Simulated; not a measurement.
# Na4Cu4H4, r2SCAN: a self-consistent calculation at fixed positions

Program: an electronic-structure code (development build), plane waves with its own PAW datasets. The cell is a known structure type with other elements put in, then strained and with its atoms displaced. It was generated, and needn't be a real material.

## Input

Lengths are in Å, energies in eV and positions fractional. Keys for the starting density, mixing and convergence are left out.

```yaml
crystal:
  lattice:
    - [-0.017302, 0.049992, 4.690441]
    - [4.013132, -4.018191, 2.28739]
    - [4.05784, 4.045597, -2.317128]
  atoms:
    - { symbol: Na, position: [0.693639, 0.23232, 0.16955] }
    - { symbol: Na, position: [0.016902, 0.199395, 0.793003] }
    - { symbol: Na, position: [0.74991, 0.821367, 0.831508] }
    - { symbol: Na, position: [0.483565, 0.792525, 0.179935] }
    - { symbol: Cu, position: [0.096407, 0.495176, 0.238372] }
    - { symbol: Cu, position: [0.423826, 0.209511, 0.501373] }
    - { symbol: Cu, position: [0.339263, 0.512635, 0.792161] }
    - { symbol: Cu, position: [0.081083, 0.767589, 0.48462] }
    - { symbol: H, position: [0.213403, 0.78133, 0.824327] }
    - { symbol: H, position: [0.9891, 0.792535, 0.225814] }
    - { symbol: H, position: [0.220909, 0.233895, 0.200902] }
    - { symbol: H, position: [0.545795, 0.225758, 0.796152] }
kpoints:
  mp_grid: { grid: [5, 3, 3], shift: [0.0, 0.0, 0.5] }
magnetization:
  spin_polarized: false
scf:
  occupations: { method: fermi_dirac, width: 0.012 }
  lower_state_search: "off"
hamiltonian:
  pseudopotentials: { kind: paw }
  xc: r2scan
basis:
  ecutwfc: 500
```

## Result

- Free energy: -32540.4168 eV per cell, -2711.7014 eV per atom (its zero depends on the PAW datasets)
- Energy extrapolated to zero smearing: -32540.4160 eV per cell
- Valence electrons: 116
- k-points at the start of the run: 23
- Spin: not polarised

Electrons near each atom are the smooth valence density's integral over a sphere (radii in Å: Na 1.40, Cu 1.40, H 0.66). The spheres may overlap, only waves up to 11 Å⁻¹ are summed, and the values aren't ionic charges.

| Atom | Electrons |
|---|---|
| Na 1 | 8.43 |
| Na 2 | 8.42 |
| Na 3 | 8.39 |
| Na 4 | 8.47 |
| Cu 5 | 19.13 |
| Cu 6 | 18.72 |
| Cu 7 | 18.85 |
| Cu 8 | 18.94 |
| H 9 | 0.71 |
| H 10 | 0.73 |
| H 11 | 0.73 |
| H 12 | 0.71 |

Long-wave Fourier components of the smooth valence density, as its integral over the cell times exp(-iG·r), in electrons:

| h k l | d, Å | Re | Im |
|---|---|---|---|
| 0 0 1 | 5.741 | -14.8 | -1.76 |
| 0 1 0 | 5.702 | -19.1 | 0.66 |
| 1 0 0 | 4.098 | 2.30 | -27.0 |
| 1 0 -1 | 4.068 | -6.17 | 25.7 |
| 0 1 -1 | 4.056 | -8.88 | -2.10 |
| 1 1 0 | 4.042 | -4.77 | 40.6 |
| 0 1 1 | 4.035 | -6.86 | 3.75 |
| 1 1 -1 | 4.023 | 5.42 | -37.1 |
| 1 0 1 | 2.895 | -0.48 | 7.43 |
| 1 -1 0 | 2.894 | -7.43 | 5.97 |
| 1 -1 -1 | 2.880 | 11.4 | 3.22 |
| 1 1 1 | 2.871 | 0.69 | -7.51 |
| 0 0 2 | 2.871 | -16.8 | 6.38 |
| 1 0 -2 | 2.863 | -11.7 | -6.69 |

This state isn't known to be the ground state.
